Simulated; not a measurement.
# ZnI2, PBE: a self-consistent calculation at fixed positions

Program: an electronic-structure code (development build), plane waves with its own PAW datasets. The cell is a known structure type with other elements put in, then strained and with its atoms displaced. It was generated, and needn't be a real material.

## Input

Lengths are in Å, energies in eV and positions fractional. Keys for the starting density, mixing and convergence are left out.

```yaml
crystal:
  lattice:
    - [-0.12253, 3.846347, 3.753802]
    - [3.968082, -0.209636, 3.840908]
    - [3.868029, 3.833401, -0.109584]
  atoms:
    - { symbol: Zn, position: [0.021611, 0.990065, 0.003971] }
    - { symbol: I, position: [0.245229, 0.279217, 0.246203] }
    - { symbol: I, position: [0.766179, 0.749026, 0.756898] }
kpoints:
  mp_grid: { grid: [4, 4, 4], shift: [0.0, 0.0, 0.0] }
magnetization:
  spin_polarized: false
scf:
  occupations: { method: fermi_dirac }
  lower_state_search: "off"
hamiltonian:
  pseudopotentials: { kind: paw }
  xc: pbe
basis:
  ecutwfc: 420
```

## Result

- Free energy: -18344.4567 eV per cell, -6114.8189 eV per atom (its zero depends on the PAW datasets)
- Energy extrapolated to zero smearing: -18344.4278 eV per cell
- Valence electrons: 46
- k-points at the start of the run: 36
- Spin: not polarised

Electrons near each atom are the smooth valence density's integral over a sphere (radii in Å: Zn 1.40, I 1.40). The spheres may overlap, only waves up to 11 Å⁻¹ are summed, and the values aren't ionic charges.

| Atom | Electrons |
|---|---|
| Zn 1 | 10.57 |
| I 2 | 14.98 |
| I 3 | 14.99 |

Long-wave Fourier components of the smooth valence density, as the integral over the cell of the density times exp(-iG·r), in electrons:

| h k l | d, Å | Re | Im |
|---|---|---|---|
| 0 1 0 | 4.682 | 7.42 | 0.84 |
| 1 0 0 | 4.543 | 11.5 | -1.40 |
| 0 0 1 | 4.531 | 10.7 | -0.26 |
| 1 1 1 | 4.361 | 9.54 | -0.94 |
| 0 1 1 | 3.974 | -15.1 | 2.80 |
| 1 0 1 | 3.936 | -15.2 | -0.41 |
| 1 1 0 | 3.848 | -14.8 | 2.34 |
| 1 -1 0 | 2.879 | 27.1 | -0.61 |
| 0 1 -1 | 2.824 | 26.9 | -0.78 |
| 1 0 -1 | 2.776 | 26.7 | -1.38 |
| 1 2 1 | 2.754 | 26.1 | -4.39 |
| 1 1 2 | 2.721 | 26.1 | -3.62 |
| 2 1 1 | 2.685 | 25.5 | -4.90 |
| 1 -1 1 | 2.442 | 10.4 | -1.52 |

This state isn't known to be the ground state.
